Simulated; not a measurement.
# Cr4Si2O8, r2SCAN +U: a self-consistent calculation at fixed positions

Program: an electronic-structure code (development build), plane waves with its own PAW datasets. The cell is strained, with displaced atoms. It was generated, and needn't be a real material.

## Input

Lengths are in Å, energies in eV and positions fractional. Keys for the starting density, mixing and convergence are left out.

```yaml
crystal:
  lattice:
    - [-2.827608, 0.043352, 4.785499]
    - [2.82688, 0.086706, 4.785066]
    - [2.8697, 5.661676, 0.075535]
  atoms:
    - { symbol: Cr, position: [0.482278, 0.480407, 0.256725], spin: 3.0 }
    - { symbol: Cr, position: [0.768093, 0.771213, 0.246099], spin: -3.0 }
    - { symbol: Cr, position: [0.520703, 0.520587, 0.751139], spin: 3.0 }
    - { symbol: Cr, position: [0.231164, 0.23129, 0.744205], spin: -3.0 }
    - { symbol: Si, position: [0.128079, 0.123283, 0.248193] }
    - { symbol: Si, position: [0.877987, 0.868981, 0.754218] }
    - { symbol: O, position: [0.325581, 0.136767, 0.090801] }
    - { symbol: O, position: [0.143981, 0.315607, 0.408066] }
    - { symbol: O, position: [0.262825, 0.778295, 0.40557] }
    - { symbol: O, position: [0.773389, 0.264247, 0.097251] }
    - { symbol: O, position: [0.674004, 0.85975, 0.898784] }
    - { symbol: O, position: [0.86513, 0.675107, 0.599822] }
    - { symbol: O, position: [0.739967, 0.218943, 0.60203] }
    - { symbol: O, position: [0.221874, 0.736224, 0.898228] }
kpoints:
  mp_grid: { grid: [4, 4, 3], shift: [0.0, 0.0, 0.5] }
magnetization:
  spin_polarized: true
scf:
  occupations: { method: fermi_dirac, width: 0.0319 }
  lower_state_search: "off"
hamiltonian:
  pseudopotentials: { kind: paw }
  xc: r2scan
  hubbard:
    projectors: all-electron-ortho-atomic
    sites: [{ species: Cr, l: d, u_eff: 4.2 }]
basis:
  ecutwfc: 500
```

## Result

- Free energy: -19364.1487 eV per cell, -1383.1535 eV per atom (its zero depends on the PAW datasets)
- Energy extrapolated to zero smearing: -19364.1487 eV per cell
- Valence electrons: 112
- k-points at the start of the run: 26
- Spin: collinear
- Total spin moment of the cell: about 0.0 μB

Electrons near each atom are the smooth valence density's integral over a sphere (radii in Å: Cr 1.40, Si 1.40, O 0.95). The spheres may overlap, only waves up to 11 Å⁻¹ are summed, and the values aren't ionic charges. The spin moments are the program's own, from other spheres that don't overlap.

| Atom | Electrons | Spin moment, μB |
|---|---|---|
| Cr 1 | 13.25 | 3.08 |
| Cr 2 | 13.28 | -3.10 |
| Cr 3 | 13.33 | 3.08 |
| Cr 4 | 13.44 | -3.03 |
| Si 5 | 7.06 | 0.00 |
| Si 6 | 7.47 | 0.00 |
| O 7 | 5.91 | 0.03 |
| O 8 | 5.90 | 0.03 |
| O 9 | 5.94 | -0.03 |
| O 10 | 5.89 | -0.03 |
| O 11 | 5.93 | 0.03 |
| O 12 | 5.90 | 0.03 |
| O 13 | 5.93 | -0.03 |
| O 14 | 5.92 | -0.03 |

Long-wave Fourier components of the smooth valence density, as its integral over the cell times exp(-iG·r), in electrons:

| h k l | d, Å | Re | Im |
|---|---|---|---|
| 0 0 1 | 5.638 | -0.55 | 0.93 |
| 1 1 0 | 4.784 | -0.16 | -0.15 |
| 0 1 1 | 4.513 | 14.0 | 0.41 |
| 1 0 0 | 4.471 | -14.1 | 0.00 |
| 1 0 -1 | 4.469 | -14.1 | 0.69 |
| 0 1 0 | 4.425 | -13.4 | 0.07 |
| 1 1 1 | 3.697 | 1.01 | -0.22 |
| 1 1 -1 | 3.600 | -1.72 | 0.36 |
| 0 1 2 | 3.014 | -0.19 | -1.52 |
| 1 0 1 | 2.976 | 0.30 | 1.25 |
| 1 0 -2 | 2.974 | 0.02 | 0.14 |
| 0 1 -1 | 2.937 | 0.12 | 0.76 |
| 1 -1 -1 | 2.827 | -0.43 | -0.04 |
| 0 0 2 | 2.819 | -25.7 | -0.19 |

This state isn't known to be the ground state.
